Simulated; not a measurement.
# Mo4Te8Sc8Ru8, r2SCAN: a self-consistent calculation at fixed positions

Program: an electronic-structure code (development build), plane waves with its own PAW datasets. The cell is a stack of two films. It was generated, and needn't be a real material.

## Input

Lengths are in Å, energies in eV and positions fractional. Keys for the starting density, mixing and convergence are left out.

```yaml
crystal:
  lattice:
    - [3.400419, -0.020135, -0.015605]
    - [0.899379, -3.201567, -0.017793]
    - [-0.251969, 0.238618, 55.0098]
  atoms:
    - { symbol: Mo, position: [0.955164, 0.531048, 0.190382] }
    - { symbol: Mo, position: [0.959368, 0.511591, 0.445052] }
    - { symbol: Mo, position: [0.288271, 0.855066, 0.063177] }
    - { symbol: Mo, position: [0.270449, 0.857449, 0.318685] }
    - { symbol: Te, position: [0.949677, 0.530092, 0.030844] }
    - { symbol: Te, position: [0.931291, 0.540344, 0.285882] }
    - { symbol: Te, position: [0.265356, 0.86945, 0.157163] }
    - { symbol: Te, position: [0.282333, 0.854534, 0.412652] }
    - { symbol: Te, position: [0.946113, 0.531453, 0.096842] }
    - { symbol: Te, position: [0.944353, 0.542208, 0.351038] }
    - { symbol: Te, position: [0.277612, 0.852255, 0.223964] }
    - { symbol: Te, position: [0.288685, 0.855578, 0.47724] }
    - { symbol: Sc, position: [0.794856, 0.476622, 0.564436] }
    - { symbol: Sc, position: [0.790261, 0.483467, 0.622945] }
    - { symbol: Sc, position: [0.810019, 0.475739, 0.683238] }
    - { symbol: Sc, position: [0.807021, 0.464333, 0.742102] }
    - { symbol: Sc, position: [0.814567, 0.463646, 0.802423] }
    - { symbol: Sc, position: [0.809145, 0.459285, 0.862354] }
    - { symbol: Sc, position: [0.815542, 0.461996, 0.921412] }
    - { symbol: Sc, position: [0.821187, 0.468622, 0.98206] }
    - { symbol: Ru, position: [0.302975, 0.955124, 0.534342] }
    - { symbol: Ru, position: [0.288565, 0.999163, 0.594308] }
    - { symbol: Ru, position: [0.302271, 0.949919, 0.652666] }
    - { symbol: Ru, position: [0.307409, 0.968063, 0.712322] }
    - { symbol: Ru, position: [0.305502, 0.952882, 0.772997] }
    - { symbol: Ru, position: [0.309915, 0.957684, 0.831118] }
    - { symbol: Ru, position: [0.318787, 0.970316, 0.891237] }
    - { symbol: Ru, position: [0.314997, 0.94745, 0.950703] }
kpoints:
  mp_grid: { grid: [6, 6, 1], shift: [0.0, 0.5, 0.5] }
magnetization:
  spin_polarized: false
scf:
  occupations: { method: cold, width: 0.0125 }
  lower_state_search: "off"
hamiltonian:
  pseudopotentials: { kind: paw }
  xc: r2scan
basis:
  ecutwfc: 500
```

## Result

- Free energy: -140082.4086 eV per cell, -5002.9432 eV per atom (its zero depends on the PAW datasets)
- Energy extrapolated to zero smearing: -140082.4086 eV per cell
- Valence electrons: 400
- k-points at the start of the run: 18
- Spin: not polarised

Electrons near each atom are the smooth valence density's integral over a sphere (radii in Å: Mo 1.40, Te 1.40, Sc 1.40, Ru 1.40). The spheres may overlap, only waves up to 11 Å⁻¹ are summed, and the values aren't ionic charges.

| Atom | Electrons |
|---|---|
| Mo 1 | 12.70 |
| Mo 2 | 12.77 |
| Mo 3 | 12.72 |
| Mo 4 | 12.77 |
| Te 5 | 14.36 |
| Te 6 | 14.24 |
| Te 7 | 14.23 |
| Te 8 | 14.24 |
| Te 9 | 14.19 |
| Te 10 | 14.26 |
| Te 11 | 14.22 |
| Te 12 | 14.24 |
| Sc 13 | 9.77 |
| Sc 14 | 9.84 |
| Sc 15 | 9.78 |
| Sc 16 | 9.74 |
| Sc 17 | 9.83 |
| Sc 18 | 9.77 |
| Sc 19 | 9.79 |
| Sc 20 | 9.57 |
| Ru 21 | 14.83 |
| Ru 22 | 15.17 |
| Ru 23 | 15.14 |
| Ru 24 | 15.18 |
| Ru 25 | 15.14 |
| Ru 26 | 15.15 |
| Ru 27 | 15.17 |
| Ru 28 | 15.12 |

Long-wave Fourier components of the smooth valence density, as its integral over the cell times exp(-iG·r), in electrons:

| h k l | d, Å | Re | Im |
|---|---|---|---|
| 0 0 1 | 55.007 | 0.90 | 27.7 |
| 0 0 2 | 27.503 | -6.97 | 0.42 |
| 0 0 3 | 18.335 | 1.09 | 4.05 |
| 0 0 4 | 13.752 | -8.14 | 0.34 |
| 0 0 5 | 11.001 | 0.17 | -5.07 |
| 0 0 6 | 9.168 | -4.42 | 2.08 |
| 0 0 7 | 7.858 | -5.14 | -30.1 |
| 0 0 8 | 6.876 | -49.1 | 10.5 |
| 0 0 9 | 6.112 | 5.90 | 18.2 |
| 0 0 10 | 5.501 | -8.33 | -0.72 |
| 0 0 11 | 5.001 | 0.57 | 6.48 |
| 0 0 12 | 4.584 | -9.72 | 1.14 |
| 0 0 13 | 4.231 | -2.64 | -4.59 |
| 0 0 14 | 3.929 | -4.47 | -3.82 |

This state isn't known to be the ground state.
